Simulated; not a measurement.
# Li4Si2Ba2Rh4O4As4, PBE: a self-consistent calculation at fixed positions

Program: an electronic-structure code (development build), plane waves with its own PAW datasets. The cell is a stack of two films. It was generated, and needn't be a real material.

## Input

Lengths are in Å, energies in eV and positions fractional. Keys for the starting density, mixing and convergence are left out.

```yaml
crystal:
  lattice:
    - [6.033618, -0.055812, 0.028079]
    - [0.062645, -6.698449, 0.055293]
    - [0.040765, -0.071518, 8.790719]
  atoms:
    - { symbol: Li, position: [0.091023, 0.727115, 0.111064] }
    - { symbol: Li, position: [0.077605, 0.238793, 0.159578] }
    - { symbol: Li, position: [0.892665, 0.704468, 0.371307] }
    - { symbol: Li, position: [0.876886, 0.217878, 0.393002] }
    - { symbol: Si, position: [0.795641, 0.969043, 0.134335] }
    - { symbol: Si, position: [0.150727, 0.500355, 0.387622] }
    - { symbol: Ba, position: [0.594827, 0.477879, 0.131508] }
    - { symbol: Ba, position: [0.396281, 0.985819, 0.382641] }
    - { symbol: Rh, position: [0.401332, 0.30449, 0.850744] }
    - { symbol: Rh, position: [0.192943, 0.85832, 0.652464] }
    - { symbol: Rh, position: [0.927105, 0.741824, 0.840535] }
    - { symbol: Rh, position: [0.718265, 0.207012, 0.67061] }
    - { symbol: O, position: [0.520359, 0.995631, 0.847676] }
    - { symbol: O, position: [0.078769, 0.46682, 0.647663] }
    - { symbol: O, position: [0.048615, 0.105569, 0.840416] }
    - { symbol: O, position: [0.551906, 0.578318, 0.67724] }
    - { symbol: As, position: [0.767355, 0.407176, 0.862466] }
    - { symbol: As, position: [0.840849, 0.90116, 0.641405] }
    - { symbol: As, position: [0.298457, 0.660077, 0.858588] }
    - { symbol: As, position: [0.339763, 0.158943, 0.652024] }
kpoints:
  mp_grid: { grid: [3, 3, 2], shift: [0.5, 0.5, 0.5] }
magnetization:
  spin_polarized: false
scf:
  occupations: { method: fermi_dirac }
  lower_state_search: "off"
hamiltonian:
  pseudopotentials: { kind: paw }
  xc: pbe
basis:
  ecutwfc: 420
```

## Result

- Free energy: -61277.8353 eV per cell, -3063.8918 eV per atom (its zero depends on the PAW datasets)
- Energy extrapolated to zero smearing: -61277.6321 eV per cell
- Valence electrons: 192
- k-points at the start of the run: 9
- Spin: not polarised

Electrons near each atom are the smooth valence density's integral over a sphere (radii in Å: Li 1.40, Si 1.40, Ba 1.40, Rh 1.40, O 0.95, As 1.40). The spheres may overlap, only waves up to 11 Å⁻¹ are summed, and the values aren't ionic charges.

| Atom | Electrons |
|---|---|
| Li 1 | 2.89 |
| Li 2 | 2.69 |
| Li 3 | 3.03 |
| Li 4 | 2.76 |
| Si 5 | 2.97 |
| Si 6 | 3.06 |
| Ba 7 | 7.54 |
| Ba 8 | 7.54 |
| Rh 9 | 16.84 |
| Rh 10 | 16.94 |
| Rh 11 | 16.74 |
| Rh 12 | 16.76 |
| O 13 | 5.42 |
| O 14 | 5.36 |
| O 15 | 5.38 |
| O 16 | 5.38 |
| As 17 | 14.55 |
| As 18 | 15.11 |
| As 19 | 14.34 |
| As 20 | 15.05 |

Long-wave Fourier components of the smooth valence density, as its integral over the cell times exp(-iG·r), in electrons:

| h k l | d, Å | Re | Im |
|---|---|---|---|
| 0 0 1 | 8.790 | 1.31 | 92.7 |
| 0 1 0 | 6.697 | 6.80 | -3.14 |
| 1 0 0 | 6.033 | -0.63 | -1.80 |
| 0 1 1 | 5.369 | -24.4 | 8.15 |
| 0 1 -1 | 5.286 | -30.1 | -4.93 |
| 1 0 1 | 4.995 | -2.25 | 4.99 |
| 1 0 -1 | 4.953 | -7.21 | 4.21 |
| 1 1 0 | 4.524 | 15.5 | 22.9 |
| 1 -1 0 | 4.442 | -3.73 | -33.9 |
| 0 0 2 | 4.395 | -41.0 | 2.32 |
| 1 1 1 | 4.052 | -14.6 | 13.9 |
| 1 1 -1 | 3.994 | 27.9 | -11.2 |
| 1 -1 -1 | 3.971 | -15.5 | -1.88 |
| 1 -1 1 | 3.958 | 28.6 | -4.46 |

This state isn't known to be the ground state.
